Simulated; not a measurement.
# Cs2I2AgGaCl2, a composed functional: a self-consistent calculation at fixed positions

Program: an electronic-structure code (development build), plane waves with its own PAW datasets. The cell is a crystal's, with a point defect. It was generated, and needn't be a real material.

## Input

Lengths are in Å, energies in eV and positions fractional. Keys for the starting density, mixing and convergence are left out.

```yaml
crystal:
  lattice:
    - [4.855527, 0.004701, -0.007416]
    - [2.420144, -7.781419, 0.005415]
    - [0.011725, 0.008899, -7.845072]
  atoms:
    - { symbol: Cs, position: [0.41622, 0.205736, 0.248558] }
    - { symbol: Cs, position: [0.585152, 0.797079, 0.743666] }
    - { symbol: I, position: [0.250553, 0.402742, 0.739222] }
    - { symbol: I, position: [0.712278, 0.583178, 0.25198] }
    - { symbol: Ag, position: [0.870472, 0.244828, 0.765065] }
    - { symbol: Ga, position: [0.132929, 0.757664, 0.251225] }
    - { symbol: Cl, position: [0.991212, 0.998724, 0.479476] }
    - { symbol: Cl, position: [0.009911, 0.993413, 0.995703] }
kpoints:
  mp_grid: { grid: [4, 3, 3], shift: [0.5, 0.0, 0.5] }
magnetization:
  spin_polarized: false
scf:
  occupations: { method: fermi_dirac }
  lower_state_search: "off"
hamiltonian:
  pseudopotentials: { kind: paw }
  xc: { exchange: pbe, correlation: lyp }
basis:
  ecutwfc: 420
```

## Result

- Free energy: -39890.9177 eV per cell, -4986.3647 eV per atom (its zero depends on the PAW datasets)
- Energy extrapolated to zero smearing: -39890.9174 eV per cell
- Valence electrons: 98
- k-points at the start of the run: 18
- Spin: not polarised

Electrons near each atom are the smooth valence density's integral over a sphere (radii in Å: Cs 1.40, I 1.40, Ag 1.40, Ga 1.40, Cl 1.28). The spheres may overlap, only waves up to 11 Å⁻¹ are summed, and the values aren't ionic charges.

| Atom | Electrons |
|---|---|
| Cs 1 | 6.69 |
| Cs 2 | 6.66 |
| I 3 | 15.17 |
| I 4 | 15.16 |
| Ag 5 | 18.01 |
| Ga 6 | 11.82 |
| Cl 7 | 6.22 |
| Cl 8 | 6.21 |

Long-wave Fourier components of the smooth valence density, as its integral over the cell times exp(-iG·r), in electrons:

| h k l | d, Å | Re | Im |
|---|---|---|---|
| 0 0 1 | 7.845 | 0.15 | 4.80 |
| 0 1 0 | 7.784 | -8.16 | -6.53 |
| 0 1 -1 | 5.532 | -30.4 | -1.51 |
| 0 1 1 | 5.519 | 32.3 | -1.02 |
| 1 0 0 | 4.638 | 16.3 | 3.06 |
| 1 1 0 | 4.633 | 11.5 | -5.11 |
| 1 0 1 | 3.999 | 2.57 | 6.76 |
| 1 1 1 | 3.993 | 2.30 | -2.81 |
| 1 0 -1 | 3.986 | -0.34 | -4.60 |
| 1 1 -1 | 3.985 | 1.03 | -0.73 |
| 0 0 2 | 3.922 | -48.9 | 2.61 |
| 0 2 0 | 3.892 | -12.6 | 1.55 |
| 1 -1 0 | 3.549 | 8.40 | 3.82 |
| 1 2 0 | 3.542 | 16.6 | 1.42 |

This state isn't known to be the ground state.
